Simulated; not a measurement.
# Si2Tm2Ni2, r2SCAN: a self-consistent calculation at fixed positions

Program: an electronic-structure code (development build), plane waves with its own PAW datasets. The cell is a known structure type with other elements put in, at an estimated volume. It was generated, and needn't be a real material.

## Input

Lengths are in Å, energies in eV and positions fractional. Keys for the starting density, mixing and convergence are left out.

```yaml
crystal:
  lattice:
    - [4.0573726, 0.0, 0.0]
    - [-2.0286868, 3.51378853, 0.0]
    - [0.0, 0.0, 7.03906144]
  atoms:
    - { symbol: Si, position: [0.3333, 0.6667, 0.75] }
    - { symbol: Si, position: [0.6666, 0.3333, 0.25] }
    - { symbol: Tm, position: [0.0, 0.0, 0.0] }
    - { symbol: Tm, position: [0.0, 0.0, 0.5] }
    - { symbol: Ni, position: [0.3333, 0.6667, 0.25] }
    - { symbol: Ni, position: [0.6666, 0.3333, 0.75] }
kpoints:
  mp_grid: { grid: [5, 5, 3], shift: [0.0, 0.0, 0.0] }
magnetization:
  spin_polarized: false
scf:
  occupations: { method: fermi_dirac, width: 0.0379 }
  lower_state_search: standard
hamiltonian:
  pseudopotentials: { kind: paw }
  xc: r2scan
basis:
  ecutwfc: 500
```

## Result

- Free energy: -38816.4357 eV per cell, -6469.4060 eV per atom (its zero depends on the PAW datasets)
- Energy extrapolated to zero smearing: -38816.3686 eV per cell
- Valence electrons: 90
- k-points at the start of the run: 18
- Spin: not polarised

Electrons near each atom are the smooth valence density's integral over a sphere (radii in Å: Si 1.40, Tm 1.40, Ni 1.38). The spheres may overlap, only waves up to 11 Å⁻¹ are summed, and the values aren't ionic charges.

| Atom | Electrons |
|---|---|
| Si 1 | 3.53 |
| Si 2 | 3.53 |
| Tm 3 | 20.92 |
| Tm 4 | 20.92 |
| Ni 5 | 17.90 |
| Ni 6 | 17.90 |

Long-wave Fourier components of the smooth valence density, as the integral over the cell of the density times exp(-iG·r), in electrons:

| h k l | d, Å | Re | Im |
|---|---|---|---|
| 0 0 2 | 3.519 | 1.74 | 0.00 |
| 0 1 0 | 3.514 | 18.1 | 0.00 |
| 1 -1 0 | 3.514 | 18.0 | -0.01 |
| 1 0 0 | 3.514 | 18.0 | -0.01 |
| 0 1 1 | 3.144 | 22.0 | 0.00 |
| 0 1 -1 | 3.144 | -22.0 | 0.00 |
| 1 0 1 | 3.144 | -22.0 | -0.01 |
| 1 0 -1 | 3.144 | 22.0 | 0.01 |
| 1 -1 1 | 3.144 | 22.0 | 0.01 |
| 1 -1 -1 | 3.144 | -22.0 | -0.01 |
| 0 1 2 | 2.487 | 40.7 | 0.00 |
| 0 1 -2 | 2.487 | 40.7 | 0.00 |
| 1 0 2 | 2.487 | 40.7 | 0.00 |
| 1 0 -2 | 2.487 | 40.7 | 0.00 |

This state isn't known to be the ground state. Spin polarisation was switched off, and a magnetic state may lie much lower.
